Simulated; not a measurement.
# BaS, r2SCAN: a self-consistent calculation at fixed positions

Program: an electronic-structure code (development build), plane waves with its own PAW datasets. The cell is a known structure type with other elements put in, at an estimated volume, with no exact symmetry. It was generated, and needn't be a real material.

## Input

Lengths are in Å, energies in eV and positions fractional. Keys for the starting density, mixing and convergence are left out.

```yaml
crystal:
  lattice:
    - [-0.00366556, 3.35897249, 3.36820087]
    - [3.28733137, 0.07049266, 3.29404364]
    - [3.24919405, 3.24667794, 0.10862899]
  atoms:
    - { symbol: Ba, position: [0.98772, 0.011357, 0.991677] }
    - { symbol: S, position: [0.494213, 0.494701, 0.518323] }
kpoints:
  mp_grid: { grid: [5, 5, 5], shift: [0.0, 0.0, 0.5] }
magnetization:
  spin_polarized: false
scf:
  occupations: { method: cold, width: 0.0138 }
  lower_state_search: "off"
hamiltonian:
  pseudopotentials: { kind: paw }
  xc: r2scan
basis:
  ecutwfc: 500
```

## Result

- Free energy: -6875.0810 eV per cell, -3437.5405 eV per atom (its zero depends on the PAW datasets)
- Energy extrapolated to zero smearing: -6875.0810 eV per cell
- Valence electrons: 16
- k-points at the start of the run: 63
- Spin: not polarised

Electrons near each atom are the smooth valence density's integral over a sphere (radii in Å: Ba 1.40, S 1.32). The spheres may overlap, only waves up to 11 Å⁻¹ are summed, and the values aren't ionic charges.

| Atom | Electrons |
|---|---|
| Ba 1 | 7.32 |
| S 2 | 5.31 |

Long-wave Fourier components of the smooth valence density, as its integral over the cell times exp(-iG·r), in electrons:

| h k l | d, Å | Re | Im |
|---|---|---|---|
| 1 0 0 | 3.850 | 1.07 | 0.24 |
| 1 1 1 | 3.844 | 1.08 | 0.47 |
| 0 1 0 | 3.735 | 1.04 | -0.47 |
| 0 0 1 | 3.677 | 1.06 | 0.67 |
| 1 1 0 | 3.273 | 7.11 | 0.24 |
| 0 1 1 | 3.270 | 7.10 | -0.34 |
| 1 0 1 | 3.264 | 7.05 | 0.25 |
| 2 1 1 | 2.378 | 3.43 | 0.25 |
| 1 2 1 | 2.326 | 3.21 | -0.04 |
| 1 -1 0 | 2.325 | 3.18 | 0.27 |
| 1 0 -1 | 2.300 | 3.07 | 0.24 |
| 1 1 2 | 2.295 | 3.03 | -0.02 |
| 0 1 -1 | 2.249 | 2.82 | -0.02 |
| 2 2 1 | 2.007 | 0.30 | 0.04 |

This state isn't known to be the ground state.
